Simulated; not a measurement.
# NiCu, r2SCAN: a self-consistent calculation at fixed positions

Program: an electronic-structure code (development build), plane waves with its own PAW datasets. The cell is a known structure type with other elements put in, at an estimated volume. It was generated, and needn't be a real material.

## Input

Lengths are in Å, energies in eV and positions fractional. Keys for the starting density, mixing and convergence are left out.

```yaml
crystal:
  lattice:
    - [2.583413, 0.0, 0.0]
    - [0.0, 2.583413, 0.0]
    - [0.0, 0.0, 2.71756]
  atoms:
    - { symbol: Ni, position: [0.5, 0.5, 0.5] }
    - { symbol: Cu, position: [0.0, 0.0, 0.0] }
kpoints:
  mp_grid: { grid: [7, 7, 7], shift: [0.0, 0.0, 0.5] }
magnetization:
  spin_polarized: false
scf:
  occupations: { method: fermi_dirac, width: 0.0919 }
  lower_state_search: "off"
hamiltonian:
  pseudopotentials: { kind: paw }
  xc: r2scan
basis:
  ecutwfc: 500
```

## Result

- Free energy: -12475.7700 eV per cell, -6237.8850 eV per atom (its zero depends on the PAW datasets)
- Energy extrapolated to zero smearing: -12475.7366 eV per cell
- Valence electrons: 37
- k-points at the start of the run: 40
- Spin: not polarised

Electrons near each atom are the smooth valence density's integral over a sphere (radii in Å: Ni 1.38, Cu 1.40). The spheres may overlap, only waves up to 11 Å⁻¹ are summed, and the values aren't ionic charges.

| Atom | Electrons |
|---|---|
| Ni 1 | 18.54 |
| Cu 2 | 19.68 |

Long-wave Fourier components of the smooth valence density, as the integral over the cell of the density times exp(-iG·r), in electrons:

| h k l | d, Å | Re | Im |
|---|---|---|---|
| 0 0 1 | 2.718 | 0.92 | 0.00 |
| 0 1 0 | 2.583 | 0.92 | 0.00 |
| 1 0 0 | 2.583 | 0.92 | 0.00 |
| 0 1 1 | 1.872 | 20.6 | 0.00 |
| 0 1 -1 | 1.872 | 20.6 | 0.00 |
| 1 0 1 | 1.872 | 20.6 | 0.00 |
| 1 0 -1 | 1.872 | 20.6 | 0.00 |
| 1 1 0 | 1.827 | 20.2 | 0.00 |
| 1 -1 0 | 1.827 | 20.2 | 0.00 |
| 1 1 1 | 1.516 | 0.75 | 0.00 |
| 1 1 -1 | 1.516 | 0.75 | 0.00 |
| 1 -1 1 | 1.516 | 0.75 | 0.00 |
| 1 -1 -1 | 1.516 | 0.75 | 0.00 |
| 0 0 2 | 1.359 | 14.4 | 0.00 |

This state isn't known to be the ground state. Spin polarisation was switched off, and a magnetic state may lie much lower.
